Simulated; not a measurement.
# SnB2S6Mg, a composed functional: a self-consistent calculation at fixed positions

Program: an electronic-structure code (development build), plane waves with its own PAW datasets. The cell is a known structure type with other elements put in, at an estimated volume. It was generated, and needn't be a real material.

## Input

Lengths are in Å, energies in eV and positions fractional. Keys for the starting density, mixing and convergence are left out.

```yaml
crystal:
  lattice:
    - [2.855414, 4.94572, 0.0]
    - [-2.855414, 4.94572, 0.0]
    - [-2.855414, 1.648569, 6.038008]
  atoms:
    - { symbol: Sn, position: [0.5, 0.0, 0.5] }
    - { symbol: B, position: [0.27, 0.46, 0.81] }
    - { symbol: B, position: [0.73, 0.54, 0.19] }
    - { symbol: S, position: [0.524, 0.243, 0.735] }
    - { symbol: S, position: [0.233, 0.789, 0.735] }
    - { symbol: S, position: [0.978, 0.498, 0.735] }
    - { symbol: S, position: [0.476, 0.757, 0.265] }
    - { symbol: S, position: [0.767, 0.211, 0.265] }
    - { symbol: S, position: [0.022, 0.502, 0.265] }
    - { symbol: Mg, position: [0.0, 0.0, 0.0] }
kpoints:
  mp_grid: { grid: [4, 4, 3], shift: [0.0, 0.5, 0.0] }
magnetization:
  spin_polarized: false
scf:
  occupations: { method: fermi_dirac, width: 0.0105 }
  lower_state_search: "off"
hamiltonian:
  pseudopotentials: { kind: paw }
  xc: { exchange: { pbe: 0.32, rpbe: 0.68 }, correlation: lda }
basis:
  ecutwfc: 420
```

## Result

- Free energy: -13872.1552 eV per cell, -1387.2155 eV per atom (its zero depends on the PAW datasets)
- Energy extrapolated to zero smearing: -13872.1552 eV per cell
- Valence electrons: 66
- k-points at the start of the run: 24
- Spin: not polarised

Electrons near each atom are the smooth valence density's integral over a sphere (radii in Å: Sn 1.40, B 1.15, S 1.32, Mg 1.40). The spheres may overlap, only waves up to 11 Å⁻¹ are summed, and the values aren't ionic charges.

| Atom | Electrons |
|---|---|
| Sn 1 | 12.22 |
| B 2 | 4.34 |
| B 3 | 4.34 |
| S 4 | 5.84 |
| S 5 | 5.84 |
| S 6 | 5.84 |
| S 7 | 5.84 |
| S 8 | 5.84 |
| S 9 | 5.84 |
| Mg 10 | 8.95 |

Long-wave Fourier components of the smooth valence density, as its integral over the cell times exp(-iG·r), in electrons:

| h k l | d, Å | Re | Im |
|---|---|---|---|
| 0 0 1 | 6.038 | -3.93 | 0.00 |
| 1 0 0 | 4.771 | -1.98 | 0.00 |
| 0 1 1 | 4.771 | -1.98 | 0.00 |
| 1 1 0 | 4.771 | -1.98 | 0.00 |
| 0 1 0 | 4.341 | 8.64 | 0.00 |
| 1 0 -1 | 4.341 | 8.64 | 0.00 |
| 1 1 1 | 4.341 | 8.64 | 0.00 |
| 0 1 2 | 3.340 | 23.3 | 0.00 |
| 1 0 1 | 3.340 | 23.3 | 0.00 |
| 1 1 -1 | 3.340 | 23.3 | 0.00 |
| 0 0 2 | 3.019 | -3.07 | 0.00 |
| 0 1 -1 | 2.923 | -2.30 | 0.00 |
| 1 0 -2 | 2.923 | -2.30 | 0.00 |
| 1 1 2 | 2.923 | -2.30 | 0.00 |

This state isn't known to be the ground state.
